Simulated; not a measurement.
# Cs2I6Pt, a composed functional: a self-consistent calculation at fixed positions

Program: an electronic-structure code (development build), plane waves with its own PAW datasets. The cell is a known structure type with other elements put in, at an estimated volume, with no exact symmetry. It was generated, and needn't be a real material.

## Input

Lengths are in Å, energies in eV and positions fractional. Keys for the starting density, mixing and convergence are left out.

```yaml
crystal:
  lattice:
    - [0.00859652, 5.79166904, 5.71371246]
    - [5.66264137, -0.00350337, 5.72581235]
    - [5.67975648, 5.82088505, -0.02061848]
  atoms:
    - { symbol: Cs, position: [0.218889, 0.242551, 0.244983] }
    - { symbol: Cs, position: [0.705817, 0.776001, 0.763757] }
    - { symbol: I, position: [0.26188, 0.157024, 0.762186] }
    - { symbol: I, position: [0.73127, 0.729119, 0.285096] }
    - { symbol: I, position: [0.783343, 0.204025, 0.251777] }
    - { symbol: I, position: [0.210927, 0.735433, 0.743847] }
    - { symbol: I, position: [0.265359, 0.72143, 0.258824] }
    - { symbol: I, position: [0.71991, 0.240675, 0.783407] }
    - { symbol: Pt, position: [0.980135, 0.988736, 0.024298] }
kpoints:
  mp_grid: { grid: [3, 3, 3], shift: [0.5, 0.0, 0.5] }
magnetization:
  spin_polarized: false
scf:
  occupations: { method: fermi_dirac }
  lower_state_search: "off"
hamiltonian:
  pseudopotentials: { kind: paw }
  xc:
    exchange: { pbe: { weight: 1.0, kappa: 0.96, mu: 0.2143 } }
    correlation: pbe
basis:
  ecutwfc: 420
```

## Result

- Free energy: -68928.3314 eV per cell, -7658.7035 eV per atom (its zero depends on the PAW datasets)
- Energy extrapolated to zero smearing: -68928.2957 eV per cell
- Valence electrons: 138
- k-points at the start of the run: 14
- Spin: not polarised

Electrons near each atom are the smooth valence density's integral over a sphere (radii in Å: Cs 1.40, I 1.40, Pt 1.40). The spheres may overlap, only waves up to 11 Å⁻¹ are summed, and the values aren't ionic charges.

| Atom | Electrons |
|---|---|
| Cs 1 | 6.69 |
| Cs 2 | 6.70 |
| I 3 | 15.11 |
| I 4 | 15.05 |
| I 5 | 15.15 |
| I 6 | 15.03 |
| I 7 | 15.02 |
| I 8 | 15.03 |
| Pt 9 | 16.78 |

Long-wave Fourier components of the smooth valence density, as the integral over the cell of the density times exp(-iG·r), in electrons:

| h k l | d, Å | Re | Im |
|---|---|---|---|
| 0 0 1 | 6.647 | 16.1 | -2.43 |
| 0 1 0 | 6.620 | 24.9 | 3.85 |
| 1 1 1 | 6.615 | 15.6 | 0.85 |
| 1 0 0 | 6.602 | 15.0 | 1.69 |
| 1 0 1 | 5.808 | 30.9 | -3.37 |
| 1 1 0 | 5.730 | 32.4 | 0.78 |
| 0 1 1 | 5.667 | 30.1 | -0.71 |
| 0 1 -1 | 4.091 | 0.97 | -11.3 |
| 2 1 1 | 4.067 | -4.48 | 3.15 |
| 1 1 2 | 4.065 | -2.42 | -1.66 |
| 1 -1 0 | 4.047 | -3.23 | 1.53 |
| 1 0 -1 | 4.032 | -3.09 | 6.15 |
| 1 2 1 | 4.026 | 5.10 | -16.5 |
| 1 0 2 | 3.500 | 3.92 | -2.23 |

This state isn't known to be the ground state.
